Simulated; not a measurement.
# B2HoFeInCo2, PBE: a self-consistent calculation at fixed positions

Program: an electronic-structure code (development build), plane waves with its own PAW datasets. The cell is a stack of two films. It was generated, and needn't be a real material.

## Input

Lengths are in Å, energies in eV and positions fractional. Keys for the starting density, mixing and convergence are left out.

```yaml
crystal:
  lattice:
    - [3.704167, -0.001706, -0.043616]
    - [-1.854006, 4.186312, 0.061063]
    - [-0.073839, 0.058946, 6.121401]
  atoms:
    - { symbol: B, position: [0.413708, 0.949784, 0.117961] }
    - { symbol: B, position: [0.954656, 0.040749, 0.245106] }
    - { symbol: Ho, position: [0.673896, 0.483291, 0.178246] }
    - { symbol: Fe, position: [0.095624, 0.982243, 0.520314] }
    - { symbol: In, position: [0.769404, 0.342869, 0.761935] }
    - { symbol: Co, position: [0.435642, 0.686153, 0.63116] }
    - { symbol: Co, position: [0.088672, 0.011368, 0.889012] }
kpoints:
  mp_grid: { grid: [5, 4, 3], shift: [0.0, 0.5, 0.5] }
magnetization:
  spin_polarized: true
scf:
  occupations: { method: fermi_dirac }
hamiltonian:
  pseudopotentials: { kind: paw }
  xc: pbe
basis:
  ecutwfc: 420
```

## Result

- Free energy: -31958.3723 eV per cell, -4565.4818 eV per atom (its zero depends on the PAW datasets)
- Energy extrapolated to zero smearing: -31958.2545 eV per cell
- Valence electrons: 90
- k-points at the start of the run: 30
- Spin: collinear
- Total spin moment of the cell: about 6.6 μB

Electrons near each atom are the smooth valence density's integral over a sphere (radii in Å: B 1.15, Ho 1.40, Fe 1.40, In 1.40, Co 1.39). The spheres may overlap, only waves up to 11 Å⁻¹ are summed, and the values aren't ionic charges. The spin moments are the program's own, from other spheres that don't overlap.

| Atom | Electrons | Spin moment, μB |
|---|---|---|
| B 1 | 2.87 | 0.00 |
| B 2 | 3.09 | -0.06 |
| Ho 3 | 19.20 | 3.59 |
| Fe 4 | 16.19 | 1.61 |
| In 5 | 11.93 | -0.02 |
| Co 6 | 16.73 | 1.21 |
| Co 7 | 17.24 | 0.23 |

Long-wave Fourier components of the smooth valence density, as its integral over the cell times exp(-iG·r), in electrons:

| h k l | d, Å | Re | Im |
|---|---|---|---|
| 0 0 1 | 6.119 | -2.32 | 13.8 |
| 0 1 0 | 4.185 | 4.42 | 4.15 |
| 0 1 1 | 3.485 | -6.89 | 0.77 |
| 0 1 -1 | 3.424 | -0.69 | -23.5 |
| 1 -1 0 | 3.387 | 18.8 | -17.7 |
| 1 0 0 | 3.386 | 3.64 | 1.62 |
| 0 0 2 | 3.060 | -4.93 | -14.0 |
| 1 -1 -1 | 3.001 | 12.6 | -8.43 |
| 1 0 -1 | 2.981 | -8.79 | 4.36 |
| 1 0 1 | 2.945 | 15.1 | 15.2 |
| 1 -1 1 | 2.927 | -11.2 | -14.7 |
| 0 1 2 | 2.493 | 33.4 | 27.0 |
| 0 1 -2 | 2.448 | 10.1 | -14.2 |
| 1 -1 -2 | 2.305 | 4.22 | -3.81 |

This state isn't known to be the ground state. An open f shell has many self-consistent states, and a run often ends in a higher one.
